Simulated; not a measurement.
# Pr2Te2, PBE: a self-consistent calculation at fixed positions

Program: an electronic-structure code (development build), plane waves with its own PAW datasets. The cell is disordered. It was generated, and needn't be a real material.

## Input

Lengths are in Å, energies in eV and positions fractional. Keys for the starting density, mixing and convergence are left out.

```yaml
crystal:
  lattice:
    - [5.364391, 0.432094, -0.300821]
    - [-0.37778, 5.436912, 0.543305]
    - [0.427433, 0.202437, 4.842524]
  atoms:
    - { symbol: Pr, position: [0.529699, 0.686672, 0.598359] }
    - { symbol: Pr, position: [0.015348, 0.460508, 0.087549] }
    - { symbol: Te, position: [0.518113, 0.119047, 0.058865] }
    - { symbol: Te, position: [0.026935, 0.028114, 0.627001] }
kpoints:
  mp_grid: { grid: [4, 4, 4], shift: [0.5, 0.5, 0.0] }
magnetization:
  spin_polarized: false
scf:
  occupations: { method: fermi_dirac }
  lower_state_search: "off"
hamiltonian:
  pseudopotentials: { kind: paw }
  xc: pbe
basis:
  ecutwfc: 420
```

## Result

- Free energy: -27830.7949 eV per cell, -6957.6987 eV per atom (its zero depends on the PAW datasets)
- Energy extrapolated to zero smearing: -27830.2675 eV per cell
- Valence electrons: 58
- k-points at the start of the run: 32
- Spin: not polarised

Electrons near each atom are the smooth valence density's integral over a sphere (radii in Å: Pr 1.40, Te 1.40). The spheres may overlap, only waves up to 11 Å⁻¹ are summed, and the values aren't ionic charges.

| Atom | Electrons |
|---|---|
| Pr 1 | 10.39 |
| Pr 2 | 10.39 |
| Te 3 | 14.11 |
| Te 4 | 14.11 |

Long-wave Fourier components of the smooth valence density, as its integral over the cell times exp(-iG·r), in electrons:

| h k l | d, Å | Re | Im |
|---|---|---|---|
| 0 1 0 | 5.428 | 9.92 | -4.95 |
| 1 0 0 | 5.387 | 0.02 | 0.14 |
| 0 0 1 | 4.819 | 3.35 | 5.07 |
| 0 1 1 | 3.870 | -10.4 | -6.01 |
| 1 1 0 | 3.825 | -2.53 | -3.67 |
| 1 -1 0 | 3.822 | -0.70 | 2.10 |
| 1 0 1 | 3.655 | -5.40 | 4.79 |
| 1 0 -1 | 3.531 | -6.75 | -3.20 |
| 0 1 -1 | 3.385 | 2.20 | -18.0 |
| 1 1 1 | 3.186 | -10.6 | 26.3 |
| 1 -1 -1 | 3.101 | -17.4 | -22.2 |
| 1 -1 1 | 2.898 | -23.4 | 6.31 |
| 1 1 -1 | 2.836 | -23.6 | 0.47 |
| 0 2 0 | 2.714 | 9.51 | -12.6 |

This state isn't known to be the ground state.
